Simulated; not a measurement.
# CNOH3, Hartree-Fock: a self-consistent calculation at fixed positions

Program: an electronic-structure code (development build), plane waves with its own PAW datasets. The system is an isolated atom, molecule or cluster in a periodic box.

## Input

Lengths are in Å, energies in eV and positions fractional. Keys for the starting density, mixing and convergence are left out.

```yaml
crystal:
  lattice:
    - [12.026082, 0.0, 0.0]
    - [0.0, 11.115872, 0.0]
    - [0.0, 0.0, 12.171283]
  atoms:
    - { symbol: C, position: [0.513649781, 0.553596092, 0.437833123], spin: 2.0 }
    - { symbol: "N", position: [0.507520374, 0.499472155, 0.542309018], spin: 0.0 }
    - { symbol: O, position: [0.404810162, 0.51006588, 0.571244374], spin: 0.0 }
    - { symbol: H, position: [0.608330826, 0.558769766, 0.403264931], spin: 0.0 }
    - { symbol: H, position: [0.531161455, 0.409801538, 0.52834845], spin: 0.0 }
    - { symbol: H, position: [0.391669174, 0.590198462, 0.596735069], spin: 0.0 }
kpoints:
  mp_grid: { grid: [1, 1, 1], shift: [0, 0, 0] }
magnetization:
  spin_polarized: true
scf:
  occupations: { method: gaussian, width: 0.0606 }
hamiltonian:
  pseudopotentials: { kind: paw }
  xc: hf
basis:
  ecutwfc: 420
```

## Result

- Free energy: -1223.0844 eV per cell, -203.8474 eV per atom (its zero depends on the PAW datasets)
- Energy extrapolated to zero smearing: -1223.0844 eV per cell
- Valence electrons: 18
- k-points at the start of the run: 1
- Spin: collinear
- Total spin moment of the cell: about 0.0 μB

Electrons near each atom are the smooth valence density's integral over a sphere (radii in Å: C 1.06, N 1.02, O 0.95, H 0.66). The spheres may overlap, only waves up to 11 Å⁻¹ are summed, and the values aren't ionic charges. The spin moments are the program's own, from other spheres that don't overlap.

| Atom | Electrons | Spin moment, μB |
|---|---|---|
| C 1 | 3.91 | -0.02 |
| N 2 | 5.87 | 0.03 |
| O 3 | 6.23 | 0.00 |
| H 4 | 0.76 | 0.01 |
| H 5 | 0.90 | -0.01 |
| H 6 | 1.09 | 0.00 |

Long-wave Fourier components of the smooth valence density, as its integral over the cell times exp(-iG·r), in electrons:

| h k l | d, Å | Re | Im |
|---|---|---|---|
| 0 0 1 | 12.171 | -16.1 | 2.47 |
| 1 0 0 | 12.026 | -16.0 | -2.66 |
| 0 1 0 | 11.116 | -16.9 | 2.00 |
| 1 0 1 | 8.555 | 16.3 | 0.32 |
| 1 0 -1 | 8.555 | 12.3 | 4.32 |
| 0 1 1 | 8.208 | 15.5 | -4.17 |
| 0 1 -1 | 8.208 | 14.7 | 0.81 |
| 1 1 0 | 8.163 | 15.2 | 0.87 |
| 1 -1 0 | 8.163 | 14.8 | 4.33 |
| 1 1 1 | 6.779 | -16.0 | 1.54 |
| 1 1 -1 | 6.779 | -11.3 | -3.17 |
| 1 -1 1 | 6.779 | -14.7 | -2.03 |
| 1 -1 -1 | 6.779 | -11.8 | -5.42 |
| 0 0 2 | 6.086 | 11.1 | -4.38 |

This state isn't known to be the ground state.
